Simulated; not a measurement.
# WBr6Rb2, HSE06: a self-consistent calculation at fixed positions

Program: an electronic-structure code (development build), plane waves with its own PAW datasets. The cell is a known structure type with other elements put in, then strained and with its atoms displaced. It was generated, and needn't be a real material.

## Input

Lengths are in Å, energies in eV and positions fractional. Keys for the starting density, mixing and convergence are left out.

```yaml
crystal:
  lattice:
    - [0.05062, 5.173798, 5.557088]
    - [5.534064, -0.01965, 5.627358]
    - [5.458709, 5.168714, 0.055704]
  atoms:
    - { symbol: W, position: [0.971704, 0.993612, 0.024774] }
    - { symbol: Br, position: [0.772077, 0.227815, 0.239755] }
    - { symbol: Br, position: [0.251987, 0.726661, 0.232834] }
    - { symbol: Br, position: [0.251682, 0.774571, 0.75023] }
    - { symbol: Br, position: [0.776955, 0.210137, 0.744914] }
    - { symbol: Br, position: [0.213961, 0.23479, 0.775194] }
    - { symbol: Br, position: [0.743636, 0.770057, 0.232601] }
    - { symbol: Rb, position: [0.204102, 0.303348, 0.254086] }
    - { symbol: Rb, position: [0.747128, 0.745889, 0.74971] }
kpoints:
  mp_grid: { grid: [2, 2, 2], shift: [0, 0, 0] }
magnetization:
  spin_polarized: false
scf:
  occupations: { method: fermi_dirac }
hamiltonian:
  pseudopotentials: { kind: paw }
  xc: hse06
basis:
  ecutwfc: 420
```

## Result

The hybrid ran on the mesh above. Its free energy and density were then corrected to a 3×3×3 mesh, by adding the change that a PBE run showed between the two meshes.

- Free energy: -33644.6143 eV per cell, -3738.2905 eV per atom (its zero depends on the PAW datasets)
- Valence electrons: 74
- k-points at the start of the run: 8
- Spin: not polarised

Electrons near each atom are the smooth valence density's integral over a sphere (radii in Å: W 1.40, Br 1.40, Rb 1.40). The spheres may overlap, only waves up to 11 Å⁻¹ are summed, and the values aren't ionic charges.

| Atom | Electrons |
|---|---|
| W 1 | 12.15 |
| Br 2 | 6.15 |
| Br 3 | 6.13 |
| Br 4 | 6.10 |
| Br 5 | 6.14 |
| Br 6 | 6.10 |
| Br 7 | 6.15 |
| Rb 8 | 7.44 |
| Rb 9 | 7.43 |

Long-wave Fourier components of the smooth valence density, as its integral over the cell times exp(-iG·r), in electrons:

| h k l | d, Å | Re | Im |
|---|---|---|---|
| 0 1 0 | 6.294 | 12.7 | 1.01 |
| 1 1 1 | 6.262 | 15.4 | 0.87 |
| 1 0 0 | 6.191 | 16.0 | 2.13 |
| 0 0 1 | 6.183 | 13.7 | -1.65 |
| 1 1 0 | 5.563 | 8.27 | 1.45 |
| 0 1 1 | 5.470 | 8.56 | 3.10 |
| 1 0 1 | 5.181 | 8.47 | -0.69 |
| 1 2 1 | 3.946 | 10.9 | 2.03 |
| 1 0 -1 | 3.857 | 11.0 | 3.06 |
| 0 1 -1 | 3.796 | 11.2 | -1.18 |
| 2 1 1 | 3.787 | 11.4 | 0.13 |
| 1 -1 0 | 3.770 | 10.6 | 8.30 |
| 1 1 2 | 3.753 | 11.8 | -2.36 |
| 1 2 0 | 3.352 | 9.35 | 1.45 |

This state isn't known to be the ground state.
